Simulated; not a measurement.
# Te4Au2I2Mn2P2Li2, PBEsol +U: a self-consistent calculation at fixed positions

Program: an electronic-structure code (development build), plane waves with its own PAW datasets. The cell is a stack of two films. It was generated, and needn't be a real material.

## Input

Lengths are in Å, energies in eV and positions fractional. Keys for the starting density, mixing and convergence are left out.

```yaml
crystal:
  lattice:
    - [4.494579, 0.025866, 0.075447]
    - [0.023869, 4.125409, 0.037696]
    - [0.336956, 0.182437, 20.200368]
  atoms:
    - { symbol: Te, position: [0.786781, 0.283666, 0.61323] }
    - { symbol: Te, position: [0.754372, 0.304657, 0.179316] }
    - { symbol: Te, position: [0.312686, 0.286446, 0.504198] }
    - { symbol: Te, position: [0.381688, 0.279486, 0.284411] }
    - { symbol: Au, position: [0.114554, 0.748623, 0.564282] }
    - { symbol: Au, position: [0.094325, 0.855763, 0.228194] }
    - { symbol: I, position: [0.308361, 0.747157, 0.048393] }
    - { symbol: I, position: [0.802347, 0.74288, 0.375898] }
    - { symbol: Mn, position: [0.723196, 0.02264, 0.72111] }
    - { symbol: Mn, position: [0.281137, 0.505457, 0.72476] }
    - { symbol: P, position: [0.752095, 0.491156, 0.965767] }
    - { symbol: P, position: [0.27401, 0.016695, 0.802626] }
    - { symbol: Li, position: [0.816566, 0.021829, 0.882583] }
    - { symbol: Li, position: [0.308204, 0.502769, 0.867359] }
kpoints:
  mp_grid: { grid: [4, 5, 1], shift: [0.5, 0.5, 0.0] }
magnetization:
  spin_polarized: false
scf:
  occupations: { method: gaussian, width: 0.0112 }
  lower_state_search: "off"
hamiltonian:
  pseudopotentials: { kind: paw }
  xc: pbesol
  hubbard: { projectors: atomic, sites: [{ species: Mn, l: d, u_eff: 3.25 }] }
basis:
  ecutwfc: 420
```

## Result

- Free energy: -78095.8472 eV per cell, -5578.2748 eV per atom (its zero depends on the PAW datasets)
- Energy extrapolated to zero smearing: -78095.8467 eV per cell
- Valence electrons: 182
- k-points at the start of the run: 10
- Spin: not polarised

Electrons near each atom are the smooth valence density's integral over a sphere (radii in Å: Te 1.40, Au 1.40, I 1.40, Mn 1.40, P 1.39, Li 1.40). The spheres may overlap, only waves up to 11 Å⁻¹ are summed, and the values aren't ionic charges.

| Atom | Electrons |
|---|---|
| Te 1 | 14.18 |
| Te 2 | 14.09 |
| Te 3 | 14.18 |
| Te 4 | 14.10 |
| Au 5 | 18.07 |
| Au 6 | 17.94 |
| I 7 | 14.94 |
| I 8 | 15.03 |
| Mn 9 | 14.20 |
| Mn 10 | 14.01 |
| P 11 | 4.02 |
| P 12 | 4.40 |
| Li 13 | 2.61 |
| Li 14 | 2.71 |

Eigenvalues of the Hubbard occupation matrices (for one spin):

- Mn 9 3d: 0.09 0.35 0.82 0.91 0.94
- Mn 10 3d: 0.09 0.22 0.90 0.91 0.94

Long-wave Fourier components of the smooth valence density, as its integral over the cell times exp(-iG·r), in electrons:

| h k l | d, Å | Re | Im |
|---|---|---|---|
| 0 0 1 | 20.189 | -29.4 | -7.86 |
| 0 0 2 | 10.095 | -24.0 | -31.4 |
| 0 0 3 | 6.730 | 4.87 | 16.1 |
| 0 0 4 | 5.047 | 28.6 | -6.98 |
| 1 0 0 | 4.492 | 7.90 | -13.5 |
| 1 0 1 | 4.417 | -12.2 | -5.76 |
| 1 0 -1 | 4.355 | -9.35 | 2.88 |
| 1 0 2 | 4.156 | -3.07 | -21.6 |
| 0 1 0 | 4.125 | -3.13 | 3.75 |
| 0 1 1 | 4.056 | 9.59 | 6.08 |
| 1 0 -2 | 4.054 | 4.13 | -2.73 |
| 0 0 5 | 4.038 | 6.50 | 11.5 |
| 0 1 -1 | 4.027 | -3.80 | 11.3 |
| 0 1 2 | 3.842 | -18.2 | 16.4 |

This state isn't known to be the ground state.
